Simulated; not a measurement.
# Sc6RhTe2, PBE: a self-consistent calculation at fixed positions

Program: an electronic-structure code (development build), plane waves with its own PAW datasets. The cell matches entry 4344167 of the Crystallography Open Database, at 0.996 times its volume per atom.

## Input

Lengths are in Å, energies in eV and positions fractional. Keys for the starting density, mixing and convergence are left out.

```yaml
crystal:
  lattice:
    - [3.85422, 6.6757, 0.0]
    - [-3.85422, 6.6757, 0.0]
    - [0.0, 0.0, 3.833146]
  atoms:
    - { symbol: Sc, position: [0.242, 0.758, 0.0] }
    - { symbol: Sc, position: [0.758, 0.0, 0.0] }
    - { symbol: Sc, position: [0.0, 0.242, 0.0] }
    - { symbol: Sc, position: [0.6068, 0.3932, 0.5] }
    - { symbol: Sc, position: [0.3932, 0.0, 0.5] }
    - { symbol: Sc, position: [0.0, 0.6068, 0.5] }
    - { symbol: Rh, position: [0.0, 0.0, 0.5] }
    - { symbol: Te, position: [0.3333, 0.3334, 0.0] }
    - { symbol: Te, position: [0.6667, 0.6666, 0.0] }
kpoints:
  mp_grid: { grid: [3, 3, 5], shift: [0.0, 0.0, 0.0] }
magnetization:
  spin_polarized: false
scf:
  occupations: { method: fermi_dirac, width: 0.0341 }
  lower_state_search: "off"
hamiltonian:
  pseudopotentials: { kind: paw }
  xc: pbe
basis:
  ecutwfc: 420
```

## Result

- Free energy: -33184.7466 eV per cell, -3687.1941 eV per atom (its zero depends on the PAW datasets)
- Energy extrapolated to zero smearing: -33184.7170 eV per cell
- Valence electrons: 115
- k-points at the start of the run: 12
- Spin: not polarised

Electrons near each atom are the smooth valence density's integral over a sphere (radii in Å: Sc 1.40, Rh 1.40, Te 1.40). The spheres may overlap, only waves up to 11 Å⁻¹ are summed, and the values aren't ionic charges.

| Atom | Electrons |
|---|---|
| Sc 1 | 9.63 |
| Sc 2 | 9.63 |
| Sc 3 | 9.63 |
| Sc 4 | 9.50 |
| Sc 5 | 9.50 |
| Sc 6 | 9.50 |
| Rh 7 | 16.39 |
| Te 8 | 14.28 |
| Te 9 | 14.28 |

Long-wave Fourier components of the smooth valence density, as its integral over the cell times exp(-iG·r), in electrons:

| h k l | d, Å | Re | Im |
|---|---|---|---|
| 0 1 0 | 6.676 | 6.53 | 0.00 |
| 1 0 0 | 6.676 | 6.54 | 0.00 |
| 1 1 0 | 6.676 | 6.54 | 0.00 |
| 1 2 0 | 3.854 | 18.3 | -2.43 |
| 1 -1 0 | 3.854 | 18.3 | -2.43 |
| 2 1 0 | 3.854 | 18.3 | 2.43 |
| 0 0 1 | 3.833 | 9.67 | 0.00 |
| 0 2 0 | 3.338 | 4.47 | 0.00 |
| 2 0 0 | 3.338 | 4.44 | 0.00 |
| 2 2 0 | 3.338 | 4.44 | 0.00 |
| 0 1 1 | 3.324 | -10.4 | 0.00 |
| 0 1 -1 | 3.324 | -10.4 | 0.00 |
| 1 0 1 | 3.324 | -10.4 | 0.00 |
| 1 0 -1 | 3.324 | -10.4 | 0.00 |

This state isn't known to be the ground state.
